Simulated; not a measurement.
# NBrSr2, LDA: a self-consistent calculation at fixed positions

Program: an electronic-structure code (development build), plane waves with its own PAW datasets. The cell is a known structure type with other elements put in, at an estimated volume, with no exact symmetry. It was generated, and needn't be a real material.

## Input

Lengths are in Å, energies in eV and positions fractional. Keys for the starting density, mixing and convergence are left out.

```yaml
crystal:
  lattice:
    - [2.03752613, 3.51315808, 0.04541477]
    - [-2.04750455, 3.51891914, 0.06764569]
    - [-0.03649751, -2.22709389, 7.25663823]
  atoms:
    - { symbol: "N", position: [0.480044, 0.496532, 0.491956] }
    - { symbol: Br, position: [0.988073, 0.013797, 0.014191] }
    - { symbol: Sr, position: [0.205064, 0.249588, 0.694277] }
    - { symbol: Sr, position: [0.772619, 0.777276, 0.308433] }
kpoints:
  mp_grid: { grid: [5, 5, 3], shift: [0.0, 0.5, 0.5] }
magnetization:
  spin_polarized: false
scf:
  occupations: { method: gaussian, width: 0.0161 }
  lower_state_search: "off"
hamiltonian:
  pseudopotentials: { kind: paw }
  xc: lda
basis:
  ecutwfc: 420
```

## Result

- Free energy: -9961.6200 eV per cell, -2490.4050 eV per atom (its zero depends on the PAW datasets)
- Energy extrapolated to zero smearing: -9961.6200 eV per cell
- Valence electrons: 32
- k-points at the start of the run: 38
- Spin: not polarised

Electrons near each atom are the smooth valence density's integral over a sphere (radii in Å: N 1.02, Br 1.40, Sr 1.40). The spheres may overlap, only waves up to 11 Å⁻¹ are summed, and the values aren't ionic charges.

| Atom | Electrons |
|---|---|
| N 1 | 4.55 |
| Br 2 | 6.11 |
| Sr 3 | 8.04 |
| Sr 4 | 8.08 |

Long-wave Fourier components of the smooth valence density, as the integral over the cell of the density times exp(-iG·r), in electrons:

| h k l | d, Å | Re | Im |
|---|---|---|---|
| 0 0 1 | 7.291 | -4.91 | -0.77 |
| 0 0 2 | 3.646 | -0.64 | -0.14 |
| 0 1 0 | 3.505 | 0.60 | -0.48 |
| 1 0 0 | 3.487 | 1.96 | -0.05 |
| 1 1 -1 | 3.453 | 0.27 | -0.13 |
| 1 1 0 | 3.378 | -2.75 | 0.68 |
| 1 0 -1 | 3.351 | -3.08 | 0.04 |
| 0 1 -1 | 3.340 | -2.77 | 0.66 |
| 0 1 1 | 3.004 | 14.8 | -1.03 |
| 1 0 1 | 2.974 | 14.0 | 1.05 |
| 1 1 -2 | 2.914 | 14.3 | 0.65 |
| 1 1 1 | 2.784 | 4.49 | -0.98 |
| 1 0 -2 | 2.737 | 3.12 | 0.85 |
| 0 1 -2 | 2.716 | 4.02 | 0.13 |

This state isn't known to be the ground state.
